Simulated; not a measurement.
# Al4Pr2, PBE: a self-consistent calculation at fixed positions

Program: an electronic-structure code (development build), plane waves with its own PAW datasets. The cell is a known structure type with other elements put in, then strained and with its atoms displaced. It was generated, and needn't be a real material.

## Input

Lengths are in Å, energies in eV and positions fractional. Keys for the starting density, mixing and convergence are left out.

```yaml
crystal:
  lattice:
    - [-0.11459, 3.910765, -0.049435]
    - [4.090604, -0.11459, 0.083129]
    - [1.851028, 1.979545, -6.670631]
  atoms:
    - { symbol: Al, position: [0.379606, 0.424324, 0.181596] }
    - { symbol: Al, position: [0.123228, 0.699096, 0.664635] }
    - { symbol: Al, position: [0.327513, 0.861944, 0.321286] }
    - { symbol: Al, position: [0.531906, 0.651003, 0.831397] }
    - { symbol: Pr, position: [0.052675, 0.060696, 0.005521] }
    - { symbol: Pr, position: [0.716043, 0.270173, 0.505474] }
kpoints:
  mp_grid: { grid: [5, 5, 3], shift: [0.5, 0.5, 0.0] }
magnetization:
  spin_polarized: false
scf:
  occupations: { method: fermi_dirac }
  lower_state_search: "off"
hamiltonian:
  pseudopotentials: { kind: paw }
  xc: pbe
basis:
  ecutwfc: 420
```

## Result

- Free energy: -16016.4000 eV per cell, -2669.4000 eV per atom (its zero depends on the PAW datasets)
- Energy extrapolated to zero smearing: -16016.0471 eV per cell
- Valence electrons: 38
- k-points at the start of the run: 38
- Spin: not polarised

Electrons near each atom are the smooth valence density's integral over a sphere (radii in Å: Al 1.40, Pr 1.40). The spheres may overlap, only waves up to 11 Å⁻¹ are summed, and the values aren't ionic charges.

| Atom | Electrons |
|---|---|
| Al 1 | 2.80 |
| Al 2 | 2.74 |
| Al 3 | 2.79 |
| Al 4 | 2.78 |
| Pr 5 | 10.69 |
| Pr 6 | 10.63 |

Long-wave Fourier components of the smooth valence density, as its integral over the cell times exp(-iG·r), in electrons:

| h k l | d, Å | Re | Im |
|---|---|---|---|
| 0 0 1 | 6.682 | -0.09 | -0.18 |
| 0 1 0 | 3.949 | 4.82 | -8.03 |
| 0 1 1 | 3.862 | 5.75 | 3.02 |
| 1 0 1 | 3.772 | 6.02 | -8.45 |
| 1 0 0 | 3.725 | 3.79 | 2.43 |
| 0 0 2 | 3.341 | 10.9 | -0.91 |
| 0 1 -1 | 3.071 | 6.22 | 3.70 |
| 1 0 2 | 2.971 | 4.35 | 3.20 |
| 0 1 2 | 2.952 | 3.70 | -7.74 |
| 1 -1 0 | 2.905 | 0.21 | -1.33 |
| 1 0 -1 | 2.904 | 6.38 | -6.80 |
| 1 1 1 | 2.746 | -1.27 | -3.44 |
| 1 -1 1 | 2.710 | 9.62 | 1.69 |
| 1 -1 -1 | 2.621 | 8.96 | 2.25 |

This state isn't known to be the ground state.
